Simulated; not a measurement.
# Ge2HoIr2, PBE: a self-consistent calculation at fixed positions

Program: an electronic-structure code (development build), plane waves with its own PAW datasets. The cell is a known structure type with other elements put in, then strained and with its atoms displaced. It was generated, and needn't be a real material.

## Input

Lengths are in Å, energies in eV and positions fractional. Keys for the starting density, mixing and convergence are left out.

```yaml
crystal:
  lattice:
    - [-0.076732, 4.181308, -0.061292]
    - [4.005214, -0.076732, -0.052288]
    - [2.02639, 2.125139, -4.862843]
  atoms:
    - { symbol: Ge, position: [0.378837, 0.371739, 0.24506] }
    - { symbol: Ge, position: [0.617498, 0.630316, 0.747398] }
    - { symbol: Ho, position: [0.991554, 0.987418, 0.007969] }
    - { symbol: Ir, position: [0.763032, 0.257796, 0.496218] }
    - { symbol: Ir, position: [0.265609, 0.723462, 0.50726] }
kpoints:
  mp_grid: { grid: [5, 5, 4], shift: [0.0, 0.0, 0.0] }
magnetization:
  spin_polarized: false
scf:
  occupations: { method: fermi_dirac }
  lower_state_search: "off"
hamiltonian:
  pseudopotentials: { kind: paw }
  xc: pbe
basis:
  ecutwfc: 420
```

## Result

- Free energy: -43780.1413 eV per cell, -8756.0283 eV per atom (its zero depends on the PAW datasets)
- Energy extrapolated to zero smearing: -43779.7983 eV per cell
- Valence electrons: 83
- k-points at the start of the run: 51
- Spin: not polarised

Electrons near each atom are the smooth valence density's integral over a sphere (radii in Å: Ge 1.40, Ho 1.40, Ir 1.40). The spheres may overlap, only waves up to 11 Å⁻¹ are summed, and the values aren't ionic charges.

| Atom | Electrons |
|---|---|
| Ge 1 | 13.85 |
| Ge 2 | 13.93 |
| Ho 3 | 19.09 |
| Ir 4 | 16.39 |
| Ir 5 | 16.37 |

Long-wave Fourier components of the smooth valence density, as its integral over the cell times exp(-iG·r), in electrons:

| h k l | d, Å | Re | Im |
|---|---|---|---|
| 0 0 1 | 4.803 | -9.88 | -0.56 |
| 1 0 1 | 3.875 | 1.77 | -0.58 |
| 1 0 0 | 3.789 | -0.52 | 0.67 |
| 0 1 1 | 3.730 | 1.45 | 0.26 |
| 0 1 0 | 3.660 | -1.99 | 1.16 |
| 1 -1 0 | 2.947 | 13.2 | 2.93 |
| 1 1 1 | 2.837 | 12.9 | 2.42 |
| 1 0 2 | 2.580 | 23.5 | 0.33 |
| 0 1 2 | 2.534 | 23.1 | 0.21 |
| 1 -1 1 | 2.514 | 26.7 | -3.53 |
| 1 -1 -1 | 2.510 | 29.1 | -1.98 |
| 1 0 -1 | 2.505 | 23.0 | 1.11 |
| 1 1 2 | 2.486 | 27.8 | -0.48 |
| 0 1 -1 | 2.468 | 26.1 | 1.29 |

This state isn't known to be the ground state.
